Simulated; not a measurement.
# K2PtCl4, PBE: a self-consistent calculation at fixed positions

Program: an electronic-structure code (development build), plane waves with its own PAW datasets. The cell matches entry 1010083 of the Crystallography Open Database, at 1.045 times its volume per atom.

## Input

Lengths are in Å, energies in eV and positions fractional. Keys for the starting density, mixing and convergence are left out.

```yaml
crystal:
  lattice:
    - [7.093611, 0.0, 0.0]
    - [0.0, 7.093611, 0.0]
    - [0.0, 0.0, 4.191218]
  atoms:
    - { symbol: K, position: [0.0, 0.5, 0.5] }
    - { symbol: K, position: [0.5, 0.0, 0.5] }
    - { symbol: Pt, position: [0.0, 0.0, 0.0] }
    - { symbol: Cl, position: [0.235, 0.235, 0.0] }
    - { symbol: Cl, position: [0.765, 0.235, 0.0] }
    - { symbol: Cl, position: [0.765, 0.765, 0.0] }
    - { symbol: Cl, position: [0.235, 0.765, 0.0] }
kpoints:
  mp_grid: { grid: [3, 3, 4], shift: [0.5, 0.5, 0.5] }
magnetization:
  spin_polarized: false
scf:
  occupations: { method: fermi_dirac }
  lower_state_search: "off"
hamiltonian:
  pseudopotentials: { kind: paw }
  xc: pbe
basis:
  ecutwfc: 420
```

## Result

- Free energy: -19926.0428 eV per cell, -2846.5775 eV per atom (its zero depends on the PAW datasets)
- Energy extrapolated to zero smearing: -19926.0427 eV per cell
- Valence electrons: 64
- k-points at the start of the run: 6
- Spin: not polarised

Electrons near each atom are the smooth valence density's integral over a sphere (radii in Å: K 1.40, Pt 1.40, Cl 1.28). The spheres may overlap, only waves up to 11 Å⁻¹ are summed, and the values aren't ionic charges.

| Atom | Electrons |
|---|---|
| K 1 | 7.81 |
| K 2 | 7.81 |
| Pt 3 | 16.97 |
| Cl 4 | 6.24 |
| Cl 5 | 6.24 |
| Cl 6 | 6.24 |
| Cl 7 | 6.24 |

Long-wave Fourier components of the smooth valence density, as its integral over the cell times exp(-iG·r), in electrons:

| h k l | d, Å | Re | Im |
|---|---|---|---|
| 0 1 0 | 7.094 | 18.7 | 0.00 |
| 1 0 0 | 7.094 | 18.7 | 0.00 |
| 1 1 0 | 5.016 | 1.04 | 0.00 |
| 1 -1 0 | 5.016 | 1.04 | 0.00 |
| 0 0 1 | 4.191 | 20.6 | 0.00 |
| 0 1 1 | 3.608 | 14.0 | 0.00 |
| 0 1 -1 | 3.608 | 14.0 | 0.00 |
| 1 0 1 | 3.608 | 14.0 | 0.00 |
| 1 0 -1 | 3.608 | 14.0 | 0.00 |
| 0 2 0 | 3.547 | 6.98 | 0.00 |
| 2 0 0 | 3.547 | 6.98 | 0.00 |
| 1 1 1 | 3.216 | 22.2 | 0.00 |
| 1 1 -1 | 3.216 | 22.2 | 0.00 |
| 1 -1 1 | 3.216 | 22.2 | 0.00 |

This state isn't known to be the ground state.
